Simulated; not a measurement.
# BiRb2NaF6, PBE: a self-consistent calculation at fixed positions

Program: an electronic-structure code (development build), plane waves with its own PAW datasets. The cell is disordered. It was generated, and needn't be a real material.

## Input

Lengths are in Å, energies in eV and positions fractional. Keys for the starting density, mixing and convergence are left out.

```yaml
crystal:
  lattice:
    - [5.852975, 0.182306, -0.59827]
    - [0.448961, 5.285259, -1.084309]
    - [1.440321, 1.349882, 6.099265]
  atoms:
    - { symbol: Bi, position: [0.647311, 0.798603, 0.936576] }
    - { symbol: Rb, position: [0.813163, 0.173447, 0.528008] }
    - { symbol: Rb, position: [0.198969, 0.570515, 0.769362] }
    - { symbol: Na, position: [0.390792, 0.470215, 0.247676] }
    - { symbol: F, position: [0.794945, 0.674669, 0.573536] }
    - { symbol: F, position: [0.705485, 0.784796, 0.292004] }
    - { symbol: F, position: [0.01122, 0.726147, 0.332258] }
    - { symbol: F, position: [0.295908, 0.071973, 0.413768] }
    - { symbol: F, position: [0.83041, 0.135632, 0.015959] }
    - { symbol: F, position: [0.285548, 0.130179, 0.047513] }
kpoints:
  mp_grid: { grid: [3, 4, 3], shift: [0.0, 0.0, 0.0] }
magnetization:
  spin_polarized: false
scf:
  occupations: { method: fermi_dirac }
  lower_state_search: "off"
hamiltonian:
  pseudopotentials: { kind: paw }
  xc: pbe
basis:
  ecutwfc: 420
```

## Result

- Free energy: -25266.0513 eV per cell, -2526.6051 eV per atom (its zero depends on the PAW datasets)
- Energy extrapolated to zero smearing: -25265.9814 eV per cell
- Valence electrons: 84
- k-points at the start of the run: 19
- Spin: not polarised

Electrons near each atom are the smooth valence density's integral over a sphere (radii in Å: Bi 1.40, Rb 1.40, Na 1.40, F 0.96). The spheres may overlap, only waves up to 11 Å⁻¹ are summed, and the values aren't ionic charges.

| Atom | Electrons |
|---|---|
| Bi 1 | 12.53 |
| Rb 2 | 7.48 |
| Rb 3 | 7.46 |
| Na 4 | 8.22 |
| F 5 | 6.65 |
| F 6 | 6.60 |
| F 7 | 6.61 |
| F 8 | 6.61 |
| F 9 | 6.59 |
| F 10 | 6.58 |

Long-wave Fourier components of the smooth valence density, as its integral over the cell times exp(-iG·r), in electrons:

| h k l | d, Å | Re | Im |
|---|---|---|---|
| 0 0 1 | 6.353 | 1.45 | -10.5 |
| 1 0 0 | 5.785 | -1.93 | 9.41 |
| 0 1 0 | 5.365 | 5.37 | 12.6 |
| 1 0 1 | 4.584 | -14.4 | 3.28 |
| 1 1 0 | 4.216 | -14.9 | 6.48 |
| 0 1 1 | 4.132 | 4.26 | -4.72 |
| 0 1 -1 | 4.067 | 6.48 | 0.40 |
| 1 0 -1 | 4.025 | -3.30 | -3.87 |
| 1 -1 0 | 3.701 | 15.4 | 6.27 |
| 1 1 1 | 3.701 | 2.23 | -2.12 |
| 1 1 -1 | 3.351 | -4.91 | -2.12 |
| 1 -1 1 | 3.303 | -4.39 | 3.86 |
| 0 0 2 | 3.176 | 7.36 | 9.07 |
| 1 -1 -1 | 3.103 | 10.2 | 24.7 |

This state isn't known to be the ground state.
